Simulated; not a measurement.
# Br2Ga2Se4, PBEsol: a self-consistent calculation at fixed positions

Program: an electronic-structure code (development build), plane waves with its own PAW datasets. The cell is a known structure type with other elements put in, at an estimated volume. It was generated, and needn't be a real material.

## Input

Lengths are in Å, energies in eV and positions fractional. Keys for the starting density, mixing and convergence are left out.

```yaml
crystal:
  lattice:
    - [0.0, 6.26866, 0.0]
    - [6.26866, 0.0, 0.0]
    - [3.13433, 3.13433, -5.599552]
  atoms:
    - { symbol: Br, position: [0.0, 0.0, 0.0] }
    - { symbol: Br, position: [0.75, 0.25, 0.5] }
    - { symbol: Ga, position: [0.5, 0.5, 0.0] }
    - { symbol: Ga, position: [0.25, 0.75, 0.5] }
    - { symbol: Se, position: [0.375, 0.405, 0.75] }
    - { symbol: Se, position: [0.595, 0.125, 0.25] }
    - { symbol: Se, position: [0.875, 0.845, 0.75] }
    - { symbol: Se, position: [0.155, 0.625, 0.25] }
kpoints:
  mp_grid: { grid: [4, 4, 3], shift: [0.5, 0.5, 0.0] }
magnetization:
  spin_polarized: false
scf:
  occupations: { method: gaussian, width: 0.0188 }
  lower_state_search: "off"
hamiltonian:
  pseudopotentials: { kind: paw }
  xc: pbesol
basis:
  ecutwfc: 420
```

## Result

- Free energy: -34655.0295 eV per cell, -4331.8787 eV per atom (its zero depends on the PAW datasets)
- Energy extrapolated to zero smearing: -34655.0285 eV per cell
- Valence electrons: 104
- k-points at the start of the run: 16
- Spin: not polarised

Electrons near each atom are the smooth valence density's integral over a sphere (radii in Å: Br 1.40, Ga 1.40, Se 1.40). The spheres may overlap, only waves up to 11 Å⁻¹ are summed, and the values aren't ionic charges.

| Atom | Electrons |
|---|---|
| Br 1 | 6.01 |
| Br 2 | 6.01 |
| Ga 3 | 11.99 |
| Ga 4 | 11.99 |
| Se 5 | 14.90 |
| Se 6 | 14.90 |
| Se 7 | 14.90 |
| Se 8 | 14.90 |

Long-wave Fourier components of the smooth valence density, as its integral over the cell times exp(-iG·r), in electrons:

| h k l | d, Å | Re | Im |
|---|---|---|---|
| 0 1 0 | 5.470 | -9.70 | 9.70 |
| 0 1 1 | 5.470 | -9.70 | -9.70 |
| 1 0 0 | 5.470 | -9.70 | -9.70 |
| 1 0 1 | 5.470 | -9.70 | 9.70 |
| 1 1 0 | 3.475 | 26.5 | 46.3 |
| 1 1 2 | 3.475 | 26.5 | -46.3 |
| 1 -1 1 | 3.475 | 26.5 | 46.3 |
| 1 -1 -1 | 3.475 | 26.5 | -46.3 |
| 0 1 2 | 3.207 | -3.19 | 3.19 |
| 0 1 -1 | 3.207 | -3.18 | -3.19 |
| 1 0 2 | 3.207 | -3.19 | -3.19 |
| 1 0 -1 | 3.207 | -3.19 | 3.18 |
| 0 2 1 | 3.134 | -18.4 | 0.00 |
| 2 0 1 | 3.134 | -18.4 | 0.00 |

This state isn't known to be the ground state.
